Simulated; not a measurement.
# Sr2CuO3, r2SCAN: a self-consistent calculation at fixed positions

Program: an electronic-structure code (development build), plane waves with its own PAW datasets. The cell matches entry 2002247 of the Crystallography Open Database, at 1.002 times its volume per atom.

## Input

Lengths are in Å, energies in eV and positions fractional. Keys for the starting density, mixing and convergence are left out.

```yaml
crystal:
  lattice:
    - [0.0, 0.0, 3.486868]
    - [0.0, -3.914097, 0.0]
    - [6.347401, 1.957048, -1.743434]
  atoms:
    - { symbol: Sr, position: [0.3524, 0.8524, 0.7048] }
    - { symbol: Sr, position: [0.6476, 0.1476, 0.2952] }
    - { symbol: Cu, position: [0.0, 0.5, 0.0] }
    - { symbol: O, position: [0.154, 0.654, 0.308] }
    - { symbol: O, position: [0.846, 0.346, 0.692] }
    - { symbol: O, position: [0.0, 0.0, 0.0] }
kpoints:
  mp_grid: { grid: [5, 5, 3], shift: [0.0, 0.5, 0.5] }
magnetization:
  spin_polarized: false
scf:
  occupations: { method: fermi_dirac }
  lower_state_search: "off"
hamiltonian:
  pseudopotentials: { kind: paw }
  xc: r2scan
basis:
  ecutwfc: 500
```

## Result

- Free energy: -15453.2635 eV per cell, -2575.5439 eV per atom (its zero depends on the PAW datasets)
- Energy extrapolated to zero smearing: -15453.2417 eV per cell
- Valence electrons: 57
- k-points at the start of the run: 38
- Spin: not polarised

Electrons near each atom are the smooth valence density's integral over a sphere (radii in Å: Sr 1.40, Cu 1.40, O 0.95). The spheres may overlap, only waves up to 11 Å⁻¹ are summed, and the values aren't ionic charges.

| Atom | Electrons |
|---|---|
| Sr 1 | 8.13 |
| Sr 2 | 8.13 |
| Cu 3 | 19.10 |
| O 4 | 5.67 |
| O 5 | 5.67 |
| O 6 | 5.71 |

Long-wave Fourier components of the smooth valence density, as its integral over the cell times exp(-iG·r), in electrons:

| h k l | d, Å | Re | Im |
|---|---|---|---|
| 0 0 1 | 6.347 | 14.8 | 0.00 |
| 0 1 0 | 3.740 | -9.38 | 0.00 |
| 0 1 -1 | 3.740 | -9.38 | 0.00 |
| 1 0 0 | 3.362 | 19.2 | 0.00 |
| 1 0 -1 | 3.362 | 19.2 | 0.00 |
| 0 0 2 | 3.174 | 3.94 | 0.00 |
| 0 1 1 | 2.873 | -9.38 | 0.00 |
| 0 1 -2 | 2.873 | -9.38 | 0.00 |
| 1 0 1 | 2.691 | 17.3 | 0.00 |
| 1 0 -2 | 2.691 | 17.3 | 0.00 |
| 1 1 -1 | 2.604 | -25.4 | 0.00 |
| 1 -1 0 | 2.604 | -25.4 | 0.00 |
| 1 1 0 | 2.409 | -4.45 | 0.00 |
| 1 1 -2 | 2.409 | -4.45 | 0.00 |

This state isn't known to be the ground state.
